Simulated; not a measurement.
# H6Sn2, r2SCAN: a self-consistent calculation at fixed positions

Program: an electronic-structure code (development build), plane waves with its own PAW datasets. The cell is a known structure type with other elements put in, at an estimated volume. It was generated, and needn't be a real material.

## Input

Lengths are in Å, energies in eV and positions fractional. Keys for the starting density, mixing and convergence are left out.

```yaml
crystal:
  lattice:
    - [4.334147, 0.0, 0.0]
    - [0.0, 4.334147, 0.0]
    - [0.0, 0.0, 4.334147]
  atoms:
    - { symbol: H, position: [0.25, 0.0, 0.5] }
    - { symbol: H, position: [0.5, 0.75, 0.0] }
    - { symbol: H, position: [0.75, 0.0, 0.5] }
    - { symbol: H, position: [0.5, 0.25, 0.0] }
    - { symbol: H, position: [0.0, 0.5, 0.75] }
    - { symbol: H, position: [0.0, 0.5, 0.25] }
    - { symbol: Sn, position: [0.0, 0.0, 0.0] }
    - { symbol: Sn, position: [0.5, 0.5, 0.5] }
kpoints:
  mp_grid: { grid: [4, 4, 4], shift: [0.0, 0.0, 0.0] }
magnetization:
  spin_polarized: false
scf:
  occupations: { method: gaussian, width: 0.0101 }
  lower_state_search: "off"
hamiltonian:
  pseudopotentials: { kind: paw }
  xc: r2scan
basis:
  ecutwfc: 500
```

## Result

- Free energy: -12166.6657 eV per cell, -1520.8332 eV per atom (its zero depends on the PAW datasets)
- Energy extrapolated to zero smearing: -12166.6651 eV per cell
- Valence electrons: 34
- k-points at the start of the run: 10
- Spin: not polarised

Electrons near each atom are the smooth valence density's integral over a sphere (radii in Å: H 0.66, Sn 1.40). The spheres may overlap, only waves up to 11 Å⁻¹ are summed, and the values aren't ionic charges.

| Atom | Electrons |
|---|---|
| H 1 | 0.57 |
| H 2 | 0.57 |
| H 3 | 0.57 |
| H 4 | 0.57 |
| H 5 | 0.57 |
| H 6 | 0.57 |
| Sn 7 | 11.92 |
| Sn 8 | 11.92 |

Long-wave Fourier components of the smooth valence density, as its integral over the cell times exp(-iG·r), in electrons:

| h k l | d, Å | Re | Im |
|---|---|---|---|
| 0 1 1 | 3.065 | 15.0 | 0.00 |
| 0 1 -1 | 3.065 | 15.0 | 0.00 |
| 1 0 1 | 3.065 | 15.0 | 0.00 |
| 1 0 -1 | 3.065 | 15.0 | 0.00 |
| 1 1 0 | 3.065 | 15.0 | 0.00 |
| 1 -1 0 | 3.065 | 15.0 | 0.00 |
| 0 0 2 | 2.167 | 12.6 | 0.00 |
| 0 2 0 | 2.167 | 12.6 | 0.00 |
| 2 0 0 | 2.167 | 12.6 | 0.00 |
| 0 1 2 | 1.938 | 1.55 | 0.00 |
| 0 1 -2 | 1.938 | 1.55 | 0.00 |
| 0 2 1 | 1.938 | -1.55 | 0.00 |
| 0 2 -1 | 1.938 | -1.55 | 0.00 |
| 1 0 2 | 1.938 | -1.55 | 0.00 |

This state isn't known to be the ground state.
